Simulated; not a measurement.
# CrSe2Li, PBE: a self-consistent calculation at fixed positions

Program: an electronic-structure code (development build), plane waves with its own PAW datasets. The cell is a known structure type with other elements put in, then strained and with its atoms displaced. It was generated, and needn't be a real material.

## Input

Lengths are in Å, energies in eV and positions fractional. Keys for the starting density, mixing and convergence are left out.

```yaml
crystal:
  lattice:
    - [1.787048, 3.205584, -0.022552]
    - [-1.754926, 3.187039, 0.054152]
    - [-0.133609, 0.03178, 6.310607]
  atoms:
    - { symbol: Cr, position: [0.00287, 0.0194, 0.005296] }
    - { symbol: Se, position: [0.328758, 0.378539, 0.184773] }
    - { symbol: Se, position: [0.691069, 0.74867, 0.756534] }
    - { symbol: Li, position: [0.961634, 0.980792, 0.505238] }
kpoints:
  mp_grid: { grid: [6, 6, 3], shift: [0.5, 0.0, 0.5] }
magnetization:
  spin_polarized: false
scf:
  occupations: { method: fermi_dirac }
  lower_state_search: "off"
hamiltonian:
  pseudopotentials: { kind: paw }
  xc: pbe
basis:
  ecutwfc: 420
```

## Result

- Free energy: -14522.2954 eV per cell, -3630.5739 eV per atom (its zero depends on the PAW datasets)
- Energy extrapolated to zero smearing: -14522.2014 eV per cell
- Valence electrons: 49
- k-points at the start of the run: 54
- Spin: not polarised

Electrons near each atom are the smooth valence density's integral over a sphere (radii in Å: Cr 1.40, Se 1.40, Li 1.40). The spheres may overlap, only waves up to 11 Å⁻¹ are summed, and the values aren't ionic charges.

| Atom | Electrons |
|---|---|
| Cr 1 | 13.60 |
| Se 2 | 15.30 |
| Se 3 | 15.12 |
| Li 4 | 2.79 |

Long-wave Fourier components of the smooth valence density, as its integral over the cell times exp(-iG·r), in electrons:

| h k l | d, Å | Re | Im |
|---|---|---|---|
| 0 0 1 | 6.306 | 16.4 | 0.88 |
| 1 1 0 | 3.196 | -2.11 | 6.13 |
| 0 0 2 | 3.153 | -7.40 | -8.12 |
| 1 0 0 | 3.110 | 2.10 | 0.87 |
| 0 1 0 | 3.083 | 3.25 | 2.53 |
| 1 1 1 | 2.863 | 19.0 | -5.49 |
| 1 1 -1 | 2.839 | -7.28 | 9.47 |
| 1 0 -1 | 2.826 | 23.4 | -4.40 |
| 0 1 1 | 2.817 | -13.0 | 2.85 |
| 1 0 1 | 2.754 | -12.8 | -3.29 |
| 0 1 -1 | 2.724 | 20.7 | -10.1 |
| 1 1 2 | 2.256 | 24.8 | -2.55 |
| 0 1 2 | 2.252 | 8.17 | -1.29 |
| 1 0 -2 | 2.251 | 21.1 | -4.73 |

This state isn't known to be the ground state.
